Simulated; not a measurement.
# CoWO3, PBEsol: a self-consistent calculation at fixed positions

Program: an electronic-structure code (development build), plane waves with its own PAW datasets. The cell is a known structure type with other elements put in, at an estimated volume. It was generated, and needn't be a real material.

## Input

Lengths are in Å, energies in eV and positions fractional. Keys for the starting density, mixing and convergence are left out.

```yaml
crystal:
  lattice:
    - [3.61493955, 0.0, 0.0]
    - [0.0, 3.61493955, 0.0]
    - [0.0, 0.0, 3.61493955]
  atoms:
    - { symbol: Co, position: [0.0, 0.0, 0.0] }
    - { symbol: W, position: [0.5, 0.5, 0.5] }
    - { symbol: O, position: [0.5, 0.5, 0.0] }
    - { symbol: O, position: [0.0, 0.5, 0.5] }
    - { symbol: O, position: [0.5, 0.0, 0.5] }
kpoints:
  mp_grid: { grid: [5, 5, 5], shift: [0.0, 0.0, 0.0] }
magnetization:
  spin_polarized: false
scf:
  occupations: { method: fermi_dirac }
  lower_state_search: "off"
hamiltonian:
  pseudopotentials: { kind: paw }
  xc: pbesol
basis:
  ecutwfc: 420
```

## Result

- Free energy: -17026.9845 eV per cell, -3405.3969 eV per atom (its zero depends on the PAW datasets)
- Energy extrapolated to zero smearing: -17026.8297 eV per cell
- Valence electrons: 49
- k-points at the start of the run: 10
- Spin: not polarised

Electrons near each atom are the smooth valence density's integral over a sphere (radii in Å: Co 1.39, W 1.40, O 0.95). The spheres may overlap, only waves up to 11 Å⁻¹ are summed, and the values aren't ionic charges.

| Atom | Electrons |
|---|---|
| Co 1 | 16.08 |
| W 2 | 15.22 |
| O 3 | 6.01 |
| O 4 | 6.01 |
| O 5 | 6.01 |

Long-wave Fourier components of the smooth valence density, as its integral over the cell times exp(-iG·r), in electrons:

| h k l | d, Å | Re | Im |
|---|---|---|---|
| 0 0 1 | 3.615 | 0.14 | 0.00 |
| 0 1 0 | 3.615 | 0.14 | 0.00 |
| 1 0 0 | 3.615 | 0.14 | 0.00 |
| 0 1 1 | 2.556 | 13.6 | 0.00 |
| 0 1 -1 | 2.556 | 13.6 | 0.00 |
| 1 0 1 | 2.556 | 13.6 | 0.00 |
| 1 0 -1 | 2.556 | 13.6 | 0.00 |
| 1 1 0 | 2.556 | 13.6 | 0.00 |
| 1 -1 0 | 2.556 | 13.6 | 0.00 |
| 1 1 1 | 2.087 | 15.4 | 0.00 |
| 1 1 -1 | 2.087 | 15.4 | 0.00 |
| 1 -1 1 | 2.087 | 15.4 | 0.00 |
| 1 -1 -1 | 2.087 | 15.4 | 0.00 |
| 0 0 2 | 1.808 | 20.0 | 0.00 |

This state isn't known to be the ground state.
